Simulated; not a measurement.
# U2Se2O2, PBEsol with spin-orbit coupling: a self-consistent calculation at fixed positions

Program: an electronic-structure code (development build), plane waves with its own PAW datasets. The cell is a known structure type with other elements put in, at an estimated volume. It was generated, and needn't be a real material.

## Input

Lengths are in Å, energies in eV and positions fractional. Keys for the starting density, mixing and convergence are left out.

```yaml
crystal:
  lattice:
    - [3.968629, 0.0, 0.0]
    - [0.0, 3.968629, 0.0]
    - [0.0, 0.0, 6.929788]
  atoms:
    - { symbol: U, position: [0.25, 0.25, 0.2013], spin: 2, spin_axis: [0.05028, -0.01764, -0.99858] }
    - { symbol: U, position: [0.75, 0.75, 0.7987], spin: 2, spin_axis: [0.05028, -0.01764, -0.99858] }
    - { symbol: Se, position: [0.25, 0.25, 0.6355] }
    - { symbol: Se, position: [0.75, 0.75, 0.3645] }
    - { symbol: O, position: [0.75, 0.25, 0.0] }
    - { symbol: O, position: [0.25, 0.75, 0.0] }
kpoints:
  mp_grid: { grid: [5, 5, 3], shift: [0.0, 0.0, 0.0] }
magnetization:
  noncollinear: true
  spin_orbit: true
scf:
  occupations: { method: fermi_dirac }
hamiltonian:
  pseudopotentials: { kind: paw_fr }
  xc: pbesol
basis:
  ecutwfc: 420
```

## Result

- Free energy: -39957.0393 eV per cell, -6659.5065 eV per atom (its zero depends on the PAW datasets)
- Energy extrapolated to zero smearing: -39956.8754 eV per cell
- Valence electrons: 72
- k-points at the start of the run: 38
- Spin: spinor wavefunctions
- Total spin moment of the cell: about (0.0, 0.0, -3.0) μB

Electrons near each atom are the smooth valence density's integral over a sphere (radii in Å: U 1.40, Se 1.40, O 0.95). The spheres may overlap, only waves up to 11 Å⁻¹ are summed, and the values aren't ionic charges. The spin moments are the program's own, under a smooth weight round each atom that overlaps its neighbours', so an atom can show some of a neighbour's spin and they needn't add up to the total.

| Atom | Electrons | Spin moment (x, y, z), μB |
|---|---|---|
| U 1 | 10.77 | 0.00, 0.00, -1.24 |
| U 2 | 10.77 | 0.00, 0.00, -1.24 |
| Se 3 | 15.11 | 0.00, 0.00, 0.03 |
| Se 4 | 15.11 | 0.00, 0.00, 0.03 |
| O 5 | 5.65 | 0.00, 0.00, -0.03 |
| O 6 | 5.65 | 0.00, 0.00, -0.03 |

Long-wave Fourier components of the smooth valence density, as the integral over the cell of the density times exp(-iG·r), in electrons:

| h k l | d, Å | Re | Im |
|---|---|---|---|
| 0 0 1 | 6.930 | -1.21 | 0.00 |
| 0 0 2 | 3.465 | -4.55 | 0.00 |
| 0 1 1 | 3.444 | 5.10 | 0.00 |
| 0 1 -1 | 3.444 | -5.10 | 0.00 |
| 1 0 1 | 3.444 | 5.10 | 0.00 |
| 1 0 -1 | 3.444 | -5.10 | 0.00 |
| 1 1 0 | 2.806 | -22.0 | 0.00 |
| 1 -1 0 | 2.806 | 22.0 | 0.00 |
| 0 1 2 | 2.610 | -24.4 | 0.00 |
| 0 1 -2 | 2.610 | 24.4 | 0.00 |
| 1 0 2 | 2.610 | -24.4 | 0.00 |
| 1 0 -2 | 2.610 | 24.4 | 0.00 |
| 1 1 1 | 2.601 | 18.5 | 0.00 |
| 1 1 -1 | 2.601 | 18.5 | 0.00 |

This state isn't known to be the ground state. An open f shell has many self-consistent states, and a run often ends in a higher one.
